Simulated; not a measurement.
# Ge4O8, a composed functional: a self-consistent calculation at fixed positions

Program: an electronic-structure code (development build), plane waves with its own PAW datasets. The cell is a known structure type with other elements put in, at an estimated volume, with no exact symmetry. It was generated, and needn't be a real material.

## Input

Lengths are in Å, energies in eV and positions fractional. Keys for the starting density, mixing and convergence are left out.

```yaml
crystal:
  lattice:
    - [0.0, 5.090437, 0.0]
    - [4.44758, -2.545218, 0.0]
    - [0.041154, 0.0, -8.345764]
  atoms:
    - { symbol: Ge, position: [0.7248, 0.3518, 0.3155] }
    - { symbol: Ge, position: [0.2752, 0.6482, 0.8155] }
    - { symbol: Ge, position: [0.6037, 0.3144, 0.6902] }
    - { symbol: Ge, position: [0.3963, 0.6856, 0.1902] }
    - { symbol: O, position: [0.3287, 0.67, 0.0031] }
    - { symbol: O, position: [0.6713, 0.33, 0.5031] }
    - { symbol: O, position: [0.4125, 0.974, 0.7463] }
    - { symbol: O, position: [0.5875, 0.026, 0.2463] }
    - { symbol: O, position: [0.5792, 0.5152, 0.2245] }
    - { symbol: O, position: [0.4208, 0.4848, 0.7245] }
    - { symbol: O, position: [0.9157, 0.4838, 0.7853] }
    - { symbol: O, position: [0.0843, 0.5162, 0.2853] }
kpoints:
  mp_grid: { grid: [4, 4, 2], shift: [0.0, 0.0, 0.0] }
magnetization:
  spin_polarized: false
scf:
  occupations: { method: fermi_dirac, width: 0.0632 }
  lower_state_search: "off"
hamiltonian:
  pseudopotentials: { kind: paw }
  xc:
    exchange: { pbe: { weight: 1.0, kappa: 0.941, mu: 0.1282 } }
    correlation: lda
basis:
  ecutwfc: 420
```

## Result

- Free energy: -21679.5588 eV per cell, -1806.6299 eV per atom (its zero depends on the PAW datasets)
- Energy extrapolated to zero smearing: -21679.5588 eV per cell
- Valence electrons: 104
- k-points at the start of the run: 20
- Spin: not polarised

Electrons near each atom are the smooth valence density's integral over a sphere (radii in Å: Ge 1.40, O 0.95). The spheres may overlap, only waves up to 11 Å⁻¹ are summed, and the values aren't ionic charges.

| Atom | Electrons |
|---|---|
| Ge 1 | 17.69 |
| Ge 2 | 17.70 |
| Ge 3 | 17.49 |
| Ge 4 | 17.49 |
| O 5 | 6.19 |
| O 6 | 6.19 |
| O 7 | 6.22 |
| O 8 | 6.21 |
| O 9 | 6.21 |
| O 10 | 6.21 |
| O 11 | 6.16 |
| O 12 | 6.16 |

Long-wave Fourier components of the smooth valence density, as the integral over the cell of the density times exp(-iG·r), in electrons:

| h k l | d, Å | Re | Im |
|---|---|---|---|
| 0 1 0 | 4.447 | -38.3 | 0.00 |
| 1 0 0 | 4.418 | -35.8 | 0.00 |
| 1 -1 0 | 4.418 | -36.9 | 0.00 |
| 0 0 2 | 4.173 | -50.5 | 1.41 |
| 0 1 1 | 3.933 | 3.04 | 23.1 |
| 0 1 -1 | 3.917 | -3.03 | 23.1 |
| 1 0 1 | 3.909 | 12.3 | -20.2 |
| 1 -1 -1 | 3.909 | -9.55 | 20.9 |
| 1 0 -1 | 3.901 | -12.3 | -20.2 |
| 1 -1 1 | 3.901 | 9.54 | 20.9 |
| 0 1 2 | 3.051 | 16.7 | -4.52 |
| 1 0 2 | 3.037 | 17.1 | 14.7 |
| 1 -1 -2 | 3.037 | 15.5 | 12.3 |
| 0 1 -2 | 3.036 | 16.6 | 4.51 |

This state isn't known to be the ground state.
